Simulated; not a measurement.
# OsMgBa2O6, PBE +U: a self-consistent calculation at fixed positions

Program: an electronic-structure code (development build), plane waves with its own PAW datasets. The cell is a known structure type with other elements put in, at an estimated volume. It was generated, and needn't be a real material.

## Input

Lengths are in Å, energies in eV and positions fractional. Keys for the starting density, mixing and convergence are left out.

```yaml
crystal:
  lattice:
    - [0.0, 4.04209975, 4.04209975]
    - [4.04209975, 0.0, 4.04209975]
    - [4.04209975, 4.04209975, 0.0]
  atoms:
    - { symbol: Os, position: [0.0, 0.0, 0.0], spin: 2.0 }
    - { symbol: Mg, position: [0.5, 0.5, 0.5] }
    - { symbol: Ba, position: [0.25, 0.25, 0.25] }
    - { symbol: Ba, position: [0.75, 0.75, 0.75] }
    - { symbol: O, position: [0.759765979, 0.240234021, 0.240234021] }
    - { symbol: O, position: [0.240234021, 0.759765979, 0.759765979] }
    - { symbol: O, position: [0.240234021, 0.759765979, 0.240234021] }
    - { symbol: O, position: [0.759765979, 0.240234021, 0.759765979] }
    - { symbol: O, position: [0.240234021, 0.240234021, 0.759765979] }
    - { symbol: O, position: [0.759765979, 0.759765979, 0.240234021] }
kpoints:
  mp_grid: { grid: [4, 4, 4], shift: [0.0, 0.0, 0.0] }
magnetization:
  spin_polarized: true
scf:
  occupations: { method: gaussian, width: 0.0251 }
hamiltonian:
  pseudopotentials: { kind: paw }
  xc: pbe
  hubbard:
    projectors: all-electron-ortho-atomic
    sites: [{ species: Os, l: d, u_eff: 2.22 }]
basis:
  ecutwfc: 420
```

## Result

- Free energy: -28617.0263 eV per cell, -2861.7026 eV per atom (its zero depends on the PAW datasets)
- Energy extrapolated to zero smearing: -28617.0248 eV per cell
- Valence electrons: 82
- k-points at the start of the run: 8
- Spin: collinear
- Total spin moment of the cell: about 2.0 μB

Electrons near each atom are the smooth valence density's integral over a sphere (radii in Å: Os 1.40, Mg 1.40, Ba 1.40, O 0.95). The spheres may overlap, only waves up to 11 Å⁻¹ are summed, and the values aren't ionic charges. The spin moments are the program's own, from other spheres that don't overlap.

| Atom | Electrons | Spin moment, μB |
|---|---|---|
| Os 1 | 15.66 | 0.92 |
| Mg 2 | 9.54 | 0.00 |
| Ba 3 | 7.43 | 0.01 |
| Ba 4 | 7.43 | 0.01 |
| O 5 | 5.71 | 0.07 |
| O 6 | 5.71 | 0.07 |
| O 7 | 5.71 | 0.07 |
| O 8 | 5.71 | 0.07 |
| O 9 | 5.71 | 0.07 |
| O 10 | 5.71 | 0.07 |

Eigenvalues of the Hubbard occupation matrices (spin up; spin down):

- Os 1 5d: 0.48 0.48 0.86 0.86 0.86; 0.43 0.43 0.43 0.45 0.45

Long-wave Fourier components of the smooth valence density, as its integral over the cell times exp(-iG·r), in electrons:

| h k l | d, Å | Re | Im |
|---|---|---|---|
| 0 0 1 | 4.667 | 5.76 | 0.00 |
| 0 1 0 | 4.667 | 5.76 | 0.00 |
| 1 0 0 | 4.667 | 5.76 | 0.00 |
| 1 1 1 | 4.667 | 5.76 | 0.00 |
| 0 1 1 | 4.042 | 18.9 | 0.00 |
| 1 0 1 | 4.042 | 18.9 | 0.00 |
| 1 1 0 | 4.042 | 18.9 | 0.00 |
| 0 1 -1 | 2.858 | 13.0 | 0.00 |
| 1 0 -1 | 2.858 | 13.0 | 0.00 |
| 1 1 2 | 2.858 | 13.0 | 0.00 |
| 1 2 1 | 2.858 | 13.0 | 0.00 |
| 1 -1 0 | 2.858 | 13.0 | 0.00 |
| 2 1 1 | 2.858 | 13.0 | 0.00 |
| 0 1 2 | 2.438 | 0.04 | 0.00 |

This state isn't known to be the ground state.
